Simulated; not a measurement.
# HCl, PBE: a self-consistent calculation at fixed positions

Program: an electronic-structure code (development build), plane waves with its own PAW datasets. The cell is strained, with displaced atoms. It was generated, and needn't be a real material.

## Input

Lengths are in Å, energies in eV and positions fractional. Keys for the starting density, mixing and convergence are left out.

```yaml
crystal:
  lattice:
    - [-0.034666, 2.628904, 2.816718]
    - [2.72206, -0.056567, 2.838619]
    - [2.680521, 2.609266, -0.015029]
  atoms:
    - { symbol: H, position: [0.014201, 0.991044, 0.99978] }
    - { symbol: Cl, position: [0.511606, 0.496926, 0.490411] }
kpoints:
  mp_grid: { grid: [6, 6, 6], shift: [0.5, 0.0, 0.5] }
magnetization:
  spin_polarized: false
scf:
  occupations: { method: fermi_dirac }
  lower_state_search: "off"
hamiltonian:
  pseudopotentials: { kind: paw }
  xc: pbe
basis:
  ecutwfc: 420
```

## Result

- Free energy: -1093.0694 eV per cell, -546.5347 eV per atom (its zero depends on the PAW datasets)
- Energy extrapolated to zero smearing: -1093.0625 eV per cell
- Valence electrons: 8
- k-points at the start of the run: 108
- Spin: not polarised

Electrons near each atom are the smooth valence density's integral over a sphere (radii in Å: H 0.66, Cl 1.28). The spheres may overlap, only waves up to 11 Å⁻¹ are summed, and the values aren't ionic charges.

| Atom | Electrons |
|---|---|
| H 1 | 0.30 |
| Cl 2 | 5.93 |

Long-wave Fourier components of the smooth valence density, as its integral over the cell times exp(-iG·r), in electrons:

| h k l | d, Å | Re | Im |
|---|---|---|---|
| 0 1 0 | 3.200 | -3.30 | -0.04 |
| 1 0 0 | 3.167 | -3.24 | 0.23 |
| 0 0 1 | 3.133 | -3.20 | -0.23 |
| 1 1 1 | 3.110 | -3.17 | -0.04 |
| 1 1 0 | 2.835 | 3.49 | -0.18 |
| 0 1 1 | 2.718 | 3.27 | 0.25 |
| 1 0 1 | 2.646 | 3.14 | -0.07 |
| 1 2 1 | 1.964 | 1.47 | 0.04 |
| 1 0 -1 | 1.960 | 1.45 | -0.18 |
| 0 1 -1 | 1.948 | 1.43 | -0.04 |
| 1 -1 0 | 1.923 | 1.37 | -0.14 |
| 2 1 1 | 1.922 | 1.36 | -0.10 |
| 1 1 2 | 1.870 | 1.24 | 0.06 |
| 1 2 0 | 1.704 | -0.50 | 0.03 |

This state isn't known to be the ground state.
